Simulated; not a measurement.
# CuCd2P2O8, PBE +U: a self-consistent calculation at fixed positions

Program: an electronic-structure code (development build), plane waves with its own PAW datasets. The cell is a slab in vacuum. It was generated, and needn't be a real material.

## Input

Lengths are in Å, energies in eV and positions fractional. Keys for the starting density, mixing and convergence are left out.

```yaml
crystal:
  lattice:
    - [4.703728, 0.0, 0.0]
    - [1.821316, 5.229204, 0.0]
    - [0.0, 0.0, 21.538741]
  atoms:
    - { symbol: Cu, position: [0.975548, 0.146104, 0.50151503], spin: 1.0 }
    - { symbol: Cd, position: [0.26406, 0.512342, 0.59522759] }
    - { symbol: Cd, position: [0.694956, 0.777378, 0.40820042] }
    - { symbol: P, position: [0.361762, 0.406813, 0.4358073] }
    - { symbol: P, position: [0.595894, 0.896317, 0.56461676] }
    - { symbol: O, position: [0.761755, 0.641199, 0.60055135] }
    - { symbol: O, position: [0.189203, 0.663776, 0.40261241] }
    - { symbol: O, position: [0.291309, 0.887027, 0.55283284] }
    - { symbol: O, position: [0.675599, 0.408775, 0.45215772] }
    - { symbol: O, position: [0.211066, 0.369877, 0.49791572] }
    - { symbol: O, position: [0.7408, 0.925183, 0.50406358] }
    - { symbol: O, position: [0.376228, 0.180931, 0.39463774] }
    - { symbol: O, position: [0.584289, 0.114848, 0.60536226] }
kpoints:
  mp_grid: { grid: [4, 4, 1], shift: [0.0, 0.5, 0.0] }
magnetization:
  spin_polarized: true
scf:
  occupations: { method: methfessel_paxton, width: 0.1119 }
hamiltonian:
  pseudopotentials: { kind: paw }
  xc: pbe
  hubbard:
    sites: [{ species: Cu, l: d, u_eff: 3.64 }]
    projectors: all-electron-ortho-atomic
efield:
  axis: 3
  dipole_correction: true
basis:
  ecutwfc: 420
```

## Result

- Free energy: -29184.8718 eV per cell, -2244.9901 eV per atom (its zero depends on the PAW datasets)
- Energy extrapolated to zero smearing: -29184.8718 eV per cell
- Valence electrons: 117
- k-points at the start of the run: 8
- Spin: collinear
- Total spin moment of the cell: about 1.0 μB

Electrons near each atom are the smooth valence density's integral over a sphere (radii in Å: Cu 1.40, Cd 1.40, P 1.39, O 0.95). The spheres may overlap, only waves up to 11 Å⁻¹ are summed, and the values aren't ionic charges. The spin moments are the program's own, from other spheres that don't overlap.

| Atom | Electrons | Spin moment, μB |
|---|---|---|
| Cu 1 | 18.90 | 0.65 |
| Cd 2 | 18.56 | 0.00 |
| Cd 3 | 18.58 | 0.00 |
| P 4 | 9.82 | 0.00 |
| P 5 | 10.52 | 0.00 |
| O 6 | 5.81 | 0.01 |
| O 7 | 5.83 | 0.01 |
| O 8 | 5.98 | 0.06 |
| O 9 | 5.93 | 0.06 |
| O 10 | 5.91 | 0.06 |
| O 11 | 5.98 | 0.05 |
| O 12 | 5.87 | 0.01 |
| O 13 | 5.92 | 0.01 |

Eigenvalues of the Hubbard occupation matrices (spin up; spin down):

- Cu 1 3d: 0.98 0.99 1.00 1.00 1.00; 0.38 0.98 1.00 1.00 1.00

Long-wave Fourier components of the smooth valence density, as the integral over the cell of the density times exp(-iG·r), in electrons:

| h k l | d, Å | Re | Im |
|---|---|---|---|
| 0 0 1 | 21.539 | -103 | 0.90 |
| 0 0 2 | 10.769 | 67.4 | -1.23 |
| 0 0 3 | 7.180 | -23.8 | 0.76 |
| 0 0 4 | 5.385 | -11.7 | 0.23 |
| 0 1 0 | 5.229 | -2.93 | 4.08 |
| 0 1 1 | 5.082 | 4.82 | -6.52 |
| 0 1 -1 | 5.082 | -3.47 | 4.06 |
| 0 1 2 | 4.704 | -1.16 | 1.33 |
| 0 1 -2 | 4.704 | 11.6 | -14.0 |
| 1 0 0 | 4.442 | -3.69 | 0.14 |
| 1 0 1 | 4.351 | 9.12 | 0.25 |
| 1 0 -1 | 4.351 | -7.93 | -1.62 |
| 0 0 5 | 4.308 | 28.2 | -1.13 |
| 0 1 3 | 4.227 | -6.90 | 10.4 |

This state isn't known to be the ground state.
